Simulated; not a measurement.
# Na2TeC2PbLiSi, r2SCAN: a self-consistent calculation at fixed positions

Program: an electronic-structure code (development build), plane waves with its own PAW datasets. The cell is a stack of two films. It was generated, and needn't be a real material.

## Input

Lengths are in Å, energies in eV and positions fractional. Keys for the starting density, mixing and convergence are left out.

```yaml
crystal:
  lattice:
    - [4.955534, -0.041816, 0.029835]
    - [-2.086978, 4.383283, -0.035606]
    - [0.053554, -0.046106, 8.654734]
  atoms:
    - { symbol: Na, position: [0.661126, 0.548158, 0.129187] }
    - { symbol: Na, position: [0.409151, 0.793455, 0.396428] }
    - { symbol: Te, position: [0.030843, 0.180323, 0.26695] }
    - { symbol: C, position: [0.83931, 0.379988, 0.47229] }
    - { symbol: C, position: [0.23911, 0.970012, 0.059123] }
    - { symbol: Pb, position: [0.604655, 0.059646, 0.67719] }
    - { symbol: Li, position: [0.272967, 0.395322, 0.867361] }
    - { symbol: Si, position: [0.9295, 0.706103, 0.776949] }
kpoints:
  mp_grid: { grid: [4, 4, 2], shift: [0.5, 0.0, 0.5] }
magnetization:
  spin_polarized: false
scf:
  occupations: { method: fermi_dirac }
  lower_state_search: "off"
hamiltonian:
  pseudopotentials: { kind: paw }
  xc: r2scan
basis:
  ecutwfc: 500
```

## Result

- Free energy: -23231.5963 eV per cell, -2903.9495 eV per atom (its zero depends on the PAW datasets)
- Energy extrapolated to zero smearing: -23231.5191 eV per cell
- Valence electrons: 63
- k-points at the start of the run: 16
- Spin: not polarised

Electrons near each atom are the smooth valence density's integral over a sphere (radii in Å: Na 1.40, Te 1.40, C 1.06, Pb 1.40, Li 1.40, Si 1.40). The spheres may overlap, only waves up to 11 Å⁻¹ are summed, and the values aren't ionic charges.

| Atom | Electrons |
|---|---|
| Na 1 | 8.27 |
| Na 2 | 8.34 |
| Te 3 | 14.09 |
| C 4 | 3.27 |
| C 5 | 3.13 |
| Pb 6 | 12.05 |
| Li 7 | 2.42 |
| Si 8 | 2.83 |

Long-wave Fourier components of the smooth valence density, as its integral over the cell times exp(-iG·r), in electrons:

| h k l | d, Å | Re | Im |
|---|---|---|---|
| 0 0 1 | 8.654 | -5.92 | -11.3 |
| 1 0 0 | 4.456 | -2.81 | 4.51 |
| 0 1 0 | 4.365 | 7.86 | -5.98 |
| 0 0 2 | 4.327 | -13.2 | -3.84 |
| 1 -1 0 | 4.157 | -3.84 | 7.94 |
| 1 0 1 | 3.972 | -2.15 | -11.6 |
| 1 0 -1 | 3.951 | 8.24 | 8.97 |
| 0 1 -1 | 3.914 | -4.78 | -4.16 |
| 0 1 1 | 3.881 | -9.37 | 4.96 |
| 1 -1 1 | 3.771 | 20.2 | -23.5 |
| 1 -1 -1 | 3.724 | 8.89 | 2.74 |
| 1 0 2 | 3.114 | 6.31 | 2.87 |
| 1 0 -2 | 3.094 | -19.0 | -7.74 |
| 0 1 -2 | 3.089 | -4.05 | 9.99 |

This state isn't known to be the ground state.
